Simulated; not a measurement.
# Nb2P2S2, HSE06: a self-consistent calculation at fixed positions

Program: an electronic-structure code (development build), plane waves with its own PAW datasets. The cell is a known structure type with other elements put in, then strained and with its atoms displaced. It was generated, and needn't be a real material.

## Input

Lengths are in Å, energies in eV and positions fractional. Keys for the starting density, mixing and convergence are left out.

```yaml
crystal:
  lattice:
    - [-0.002928, -0.074449, 4.804313]
    - [3.48171, -0.037691, -0.00213]
    - [1.677198, 6.270766, -2.496814]
  atoms:
    - { symbol: Nb, position: [0.60682, 0.927075, 0.233006] }
    - { symbol: Nb, position: [0.373973, 0.062902, 0.789982] }
    - { symbol: P, position: [0.204481, 0.551406, 0.958632] }
    - { symbol: P, position: [0.769523, 0.43764, 0.024223] }
    - { symbol: S, position: [0.149007, 0.75877, 0.437371] }
    - { symbol: S, position: [0.807416, 0.180883, 0.595515] }
kpoints:
  mp_grid: { grid: [3, 3, 2], shift: [0, 0, 0] }
magnetization:
  spin_polarized: false
scf:
  occupations: { method: fermi_dirac }
hamiltonian:
  pseudopotentials: { kind: paw }
  xc: hse06
basis:
  ecutwfc: 420
```

## Result

The hybrid ran on the mesh above. Its free energy and density were then corrected to a 4×5×3 mesh, by adding the change that a PBE run showed between the two meshes.

- Free energy: -12428.9574 eV per cell, -2071.4929 eV per atom (its zero depends on the PAW datasets)
- Valence electrons: 48
- k-points at the start of the run: 10
- Spin: not polarised

Electrons near each atom are the smooth valence density's integral over a sphere (radii in Å: Nb 1.40, P 1.39, S 1.32). The spheres may overlap, only waves up to 11 Å⁻¹ are summed, and the values aren't ionic charges.

| Atom | Electrons |
|---|---|
| Nb 1 | 11.32 |
| Nb 2 | 11.54 |
| P 3 | 5.01 |
| P 4 | 4.87 |
| S 5 | 5.33 |
| S 6 | 5.31 |

Long-wave Fourier components of the smooth valence density, as its integral over the cell times exp(-iG·r), in electrons:

| h k l | d, Å | Re | Im |
|---|---|---|---|
| 0 0 1 | 6.249 | 2.87 | 1.05 |
| 1 0 -1 | 4.529 | -14.9 | -1.94 |
| 1 0 0 | 4.438 | -8.76 | -0.21 |
| 0 1 0 | 3.372 | 11.2 | 0.55 |
| 0 1 1 | 3.335 | 5.82 | -0.57 |
| 1 0 -2 | 3.196 | 2.67 | 0.41 |
| 0 0 2 | 3.125 | -6.40 | 1.67 |
| 1 0 1 | 3.101 | 3.90 | -0.12 |
| 1 -1 -1 | 2.821 | -8.75 | -0.99 |
| 1 1 0 | 2.816 | -7.07 | 0.43 |
| 0 1 -1 | 2.700 | -7.66 | -1.13 |
| 0 1 2 | 2.644 | -13.2 | 0.65 |
| 1 1 -1 | 2.602 | -7.87 | -2.38 |
| 1 -1 -2 | 2.572 | -3.44 | -0.45 |

This state isn't known to be the ground state.
